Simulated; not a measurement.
# OAs2Nb4, HSE06: a self-consistent calculation at fixed positions

Program: an electronic-structure code (development build), plane waves with its own PAW datasets. The cell is a known structure type with other elements put in, at an estimated volume. It was generated, and needn't be a real material.

## Input

Lengths are in Å, energies in eV and positions fractional. Keys for the starting density, mixing and convergence are left out.

```yaml
crystal:
  lattice:
    - [0.0, 4.122643, 0.0]
    - [4.122643, 0.0, 0.0]
    - [2.061322, 2.061322, -6.965111]
  atoms:
    - { symbol: O, position: [0.5, 0.5, 0.0] }
    - { symbol: As, position: [0.1356, 0.1356, 0.7288] }
    - { symbol: As, position: [0.8644, 0.8644, 0.2712] }
    - { symbol: Nb, position: [0.3261, 0.3261, 0.3478] }
    - { symbol: Nb, position: [0.6739, 0.6739, 0.6522] }
    - { symbol: Nb, position: [0.5, 0.0, 0.0] }
    - { symbol: Nb, position: [0.0, 0.5, 0.0] }
kpoints:
  mp_grid: { grid: [3, 3, 2], shift: [0, 0, 0] }
magnetization:
  spin_polarized: false
scf:
  occupations: { method: gaussian, width: 0.0177 }
hamiltonian:
  pseudopotentials: { kind: paw }
  xc: hse06
basis:
  ecutwfc: 420
```

## Result

The hybrid ran on the mesh above. Its free energy and density were then corrected to a 5×5×3 mesh, by adding the change that a PBE run showed between the two meshes.

- Free energy: -28500.7306 eV per cell, -4071.5329 eV per atom (its zero depends on the PAW datasets)
- Valence electrons: 88
- k-points at the start of the run: 8
- Spin: not polarised

Electrons near each atom are the smooth valence density's integral over a sphere (radii in Å: O 0.95, As 1.40, Nb 1.40). The spheres may overlap, only waves up to 11 Å⁻¹ are summed, and the values aren't ionic charges.

| Atom | Electrons |
|---|---|
| O 1 | 5.93 |
| As 2 | 14.29 |
| As 3 | 14.29 |
| Nb 4 | 11.08 |
| Nb 5 | 11.08 |
| Nb 6 | 11.67 |
| Nb 7 | 11.67 |

Long-wave Fourier components of the smooth valence density, as its integral over the cell times exp(-iG·r), in electrons:

| h k l | d, Å | Re | Im |
|---|---|---|---|
| 0 0 1 | 6.965 | 11.6 | 0.00 |
| 0 1 0 | 3.953 | 2.54 | 0.00 |
| 0 1 1 | 3.953 | 2.54 | 0.00 |
| 1 0 0 | 3.953 | 2.54 | 0.00 |
| 1 0 1 | 3.953 | 2.54 | 0.00 |
| 0 0 2 | 3.483 | -5.91 | 0.00 |
| 0 1 2 | 3.083 | -7.72 | 0.00 |
| 0 1 -1 | 3.083 | -7.73 | 0.00 |
| 1 0 2 | 3.083 | -7.72 | 0.00 |
| 1 0 -1 | 3.083 | -7.73 | 0.00 |
| 1 -1 0 | 2.915 | 23.8 | 0.00 |
| 1 1 1 | 2.915 | 23.8 | 0.00 |
| 1 1 0 | 2.689 | -17.0 | 0.00 |
| 1 1 2 | 2.689 | -17.0 | 0.00 |

This state isn't known to be the ground state.
